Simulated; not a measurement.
# Yb2Ag2Se2F2, LDA +U: a self-consistent calculation at fixed positions

Program: an electronic-structure code (development build), plane waves with its own PAW datasets. The cell is a known structure type with other elements put in, at an estimated volume. It was generated, and needn't be a real material.

## Input

Lengths are in Å, energies in eV and positions fractional. Keys for the starting density, mixing and convergence are left out.

```yaml
crystal:
  lattice:
    - [4.02441322, 0.0, 0.0]
    - [0.0, 4.02441322, 0.0]
    - [0.0, 0.0, 8.93014855]
  atoms:
    - { symbol: Yb, position: [0.25, 0.25, 0.34758] }
    - { symbol: Yb, position: [0.75, 0.75, 0.65242] }
    - { symbol: Ag, position: [0.75, 0.25, 0.0] }
    - { symbol: Ag, position: [0.25, 0.75, 0.0] }
    - { symbol: Se, position: [0.75, 0.75, 0.1968] }
    - { symbol: Se, position: [0.25, 0.25, 0.8032] }
    - { symbol: F, position: [0.75, 0.25, 0.5] }
    - { symbol: F, position: [0.25, 0.75, 0.5] }
kpoints:
  mp_grid: { grid: [5, 5, 2], shift: [0.0, 0.0, 0.0] }
magnetization:
  spin_polarized: true
scf:
  occupations: { method: fermi_dirac, width: 0.1062 }
hamiltonian:
  pseudopotentials: { kind: paw }
  xc: lda
  hubbard:
    projectors: all-electron-ortho-atomic
    sites:
      - { species: Yb, l: f, u_eff: 3.99 }
      - { species: Se, l: p, u_eff: 0.0 }
    v: [{ species: [Yb, Se], l: [f, p], v: 0.79, r_cut: 3.778 }]
basis:
  ecutwfc: 420
```

## Result

- Free energy: -54400.9391 eV per cell, -6800.1174 eV per atom (its zero depends on the PAW datasets)
- Energy extrapolated to zero smearing: -54400.9228 eV per cell
- Valence electrons: 132
- k-points at the start of the run: 12
- Spin: collinear, with every site's spin moment under 0.01 μB

Electrons near each atom are the smooth valence density's integral over a sphere (radii in Å: Yb 1.40, Ag 1.40, Se 1.40, F 0.96). The spheres may overlap, only waves up to 11 Å⁻¹ are summed, and the values aren't ionic charges.

| Atom | Electrons |
|---|---|
| Yb 1 | 22.08 |
| Yb 2 | 22.08 |
| Ag 3 | 18.21 |
| Ag 4 | 18.21 |
| Se 5 | 15.12 |
| Se 6 | 15.12 |
| F 7 | 6.69 |
| F 8 | 6.69 |

Long-wave Fourier components of the smooth valence density, as its integral over the cell times exp(-iG·r), in electrons:

| h k l | d, Å | Re | Im |
|---|---|---|---|
| 0 0 1 | 8.930 | 6.30 | 0.00 |
| 0 0 2 | 4.465 | 9.53 | 0.00 |
| 0 1 1 | 3.669 | -6.84 | 0.00 |
| 0 1 -1 | 3.669 | 6.84 | 0.00 |
| 1 0 1 | 3.669 | -6.84 | 0.00 |
| 1 0 -1 | 3.669 | 6.84 | 0.00 |
| 0 1 2 | 2.989 | 44.6 | 0.00 |
| 0 1 -2 | 2.989 | -44.6 | 0.00 |
| 1 0 2 | 2.989 | 44.6 | 0.00 |
| 1 0 -2 | 2.989 | -44.6 | 0.00 |
| 0 0 3 | 2.977 | 27.8 | 0.00 |
| 1 1 0 | 2.846 | -18.2 | 0.00 |
| 1 -1 0 | 2.846 | 18.2 | 0.00 |
| 1 1 1 | 2.711 | 24.2 | 0.00 |

This state isn't known to be the ground state.
